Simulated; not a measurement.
# LaPd5, a composed functional: a self-consistent calculation at fixed positions

Program: an electronic-structure code (development build), plane waves with its own PAW datasets. The cell is a known structure type with other elements put in, at an estimated volume. It was generated, and needn't be a real material.

## Input

Lengths are in Å, energies in eV and positions fractional. Keys for the starting density, mixing and convergence are left out.

```yaml
crystal:
  lattice:
    - [5.338803, 0.0, 0.0]
    - [-2.669402, 4.623541, 0.0]
    - [0.0, 0.0, 4.312359]
  atoms:
    - { symbol: La, position: [0.0, 0.0, 0.0] }
    - { symbol: Pd, position: [0.3333, 0.6667, 0.0] }
    - { symbol: Pd, position: [0.6666, 0.3333, 0.0] }
    - { symbol: Pd, position: [0.5, 0.0, 0.5] }
    - { symbol: Pd, position: [0.5, 0.5, 0.5] }
    - { symbol: Pd, position: [0.0, 0.5, 0.5] }
kpoints:
  mp_grid: { grid: [2, 2, 3], shift: [0, 0, 0] }
magnetization:
  spin_polarized: false
scf:
  occupations: { method: fermi_dirac }
hamiltonian:
  pseudopotentials: { kind: paw }
  xc:
    exchange: pbe
    correlation: pbe
    exx: { coeff: 0.497, omega: 0.165 }
basis:
  ecutwfc: 420
```

## Result

The hybrid ran on the mesh above. Its free energy and density were then corrected to a 4×4×4 mesh, by adding the change that a PBE run showed between the two meshes.

- Free energy: -41152.6937 eV per cell, -6858.7823 eV per atom (its zero depends on the PAW datasets)
- Valence electrons: 101
- k-points at the start of the run: 6
- Spin: not polarised

Electrons near each atom are the smooth valence density's integral over a sphere (radii in Å: La 1.40, Pd 1.40). The spheres may overlap, only waves up to 11 Å⁻¹ are summed, and the values aren't ionic charges.

| Atom | Electrons |
|---|---|
| La 1 | 8.04 |
| Pd 2 | 17.56 |
| Pd 3 | 17.56 |
| Pd 4 | 17.52 |
| Pd 5 | 17.54 |
| Pd 6 | 17.54 |

Long-wave Fourier components of the smooth valence density, as its integral over the cell times exp(-iG·r), in electrons:

| h k l | d, Å | Re | Im |
|---|---|---|---|
| 0 1 0 | 4.623 | -23.2 | 0.00 |
| 1 0 0 | 4.623 | -23.1 | 0.00 |
| 1 -1 0 | 4.623 | -23.1 | 0.00 |
| 0 0 1 | 4.312 | -8.08 | 0.00 |
| 0 1 1 | 3.154 | 4.26 | 0.00 |
| 0 1 -1 | 3.154 | 4.26 | 0.00 |
| 1 0 1 | 3.154 | 4.24 | 0.00 |
| 1 0 -1 | 3.154 | 4.24 | 0.00 |
| 1 -1 1 | 3.154 | 4.24 | 0.00 |
| 1 -1 -1 | 3.154 | 4.24 | 0.00 |
| 1 -2 0 | 2.669 | 13.6 | 0.01 |
| 1 1 0 | 2.669 | 13.6 | 0.01 |
| 2 -1 0 | 2.669 | 13.6 | 0.01 |
| 0 2 0 | 2.312 | 20.2 | 0.00 |

This state isn't known to be the ground state.
